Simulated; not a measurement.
# Pb4O2F2Cl2, PBE: a self-consistent calculation at fixed positions

Program: an electronic-structure code (development build), plane waves with its own PAW datasets. The cell is strained, with displaced atoms. It was generated, and needn't be a real material.

## Input

Lengths are in Å, energies in eV and positions fractional. Keys for the starting density, mixing and convergence are left out.

```yaml
crystal:
  lattice:
    - [-5.927837, -0.112409, -0.023205]
    - [-0.112409, -5.979887, 0.077911]
    - [0.08164, 2.904542, 6.404731]
  atoms:
    - { symbol: Pb, position: [0.808809, 0.873336, 0.199826], spin: 0.1 }
    - { symbol: Pb, position: [0.232008, 0.415267, 0.323568], spin: 0.1 }
    - { symbol: Pb, position: [0.777105, 0.607762, 0.73914], spin: 0.1 }
    - { symbol: Pb, position: [0.243276, 0.09951, 0.70062], spin: 0.1 }
    - { symbol: O, position: [0.017391, 0.238323, 0.541875], spin: 0.1 }
    - { symbol: O, position: [0.952194, 0.742015, 0.50558], spin: 0.1 }
    - { symbol: F, position: [0.520473, 0.243486, 0.485084], spin: 0.1 }
    - { symbol: F, position: [0.462441, 0.791646, 0.510483], spin: 0.1 }
    - { symbol: Cl, position: [0.731758, 0.2078, 0.992248], spin: 0.1 }
    - { symbol: Cl, position: [0.151279, 0.775824, 0.987635], spin: 0.1 }
kpoints:
  mp_grid: { grid: [3, 4, 3], shift: [0.0, 0.5, 0.0] }
magnetization:
  spin_polarized: true
scf:
  occupations: { method: fermi_dirac, width: 0.0343 }
hamiltonian:
  pseudopotentials: { kind: paw }
  xc: pbe
basis:
  ecutwfc: 420
total_charge: -1.0
```

## Result

- Free energy: -52530.5660 eV per cell, -5253.0566 eV per atom (its zero depends on the PAW datasets)
- Energy extrapolated to zero smearing: -52530.5588 eV per cell
- Valence electrons: 97
- k-points at the start of the run: 18
- Spin: collinear, with every site's spin moment under 0.01 μB

Electrons near each atom are the smooth valence density's integral over a sphere (radii in Å: Pb 1.40, O 0.95, F 0.96, Cl 1.28). The spheres may overlap, only waves up to 11 Å⁻¹ are summed, and the values aren't ionic charges.

| Atom | Electrons |
|---|---|
| Pb 1 | 11.97 |
| Pb 2 | 11.82 |
| Pb 3 | 11.92 |
| Pb 4 | 12.04 |
| O 5 | 5.59 |
| O 6 | 5.50 |
| F 7 | 6.66 |
| F 8 | 6.69 |
| Cl 9 | 6.20 |
| Cl 10 | 6.31 |

Long-wave Fourier components of the smooth valence density, as its integral over the cell times exp(-iG·r), in electrons:

| h k l | d, Å | Re | Im |
|---|---|---|---|
| 0 0 1 | 6.442 | -18.5 | 3.53 |
| 1 0 0 | 5.925 | 8.66 | 0.79 |
| 0 1 0 | 5.476 | 3.16 | 2.60 |
| 0 1 -1 | 5.367 | 2.98 | 5.02 |
| 1 0 -1 | 4.380 | 4.69 | 10.6 |
| 1 0 1 | 4.342 | 4.78 | 9.79 |
| 1 1 0 | 4.085 | -15.0 | 5.67 |
| 1 1 -1 | 4.054 | -17.1 | 9.08 |
| 1 -1 0 | 3.961 | 13.1 | -6.55 |
| 1 -1 1 | 3.905 | 17.1 | -3.58 |
| 0 1 1 | 3.532 | 4.86 | 6.30 |
| 0 1 -2 | 3.444 | -0.22 | 9.55 |
| 0 0 2 | 3.221 | 2.15 | -5.35 |
| 1 1 1 | 3.054 | 35.4 | 2.36 |

This state isn't known to be the ground state.
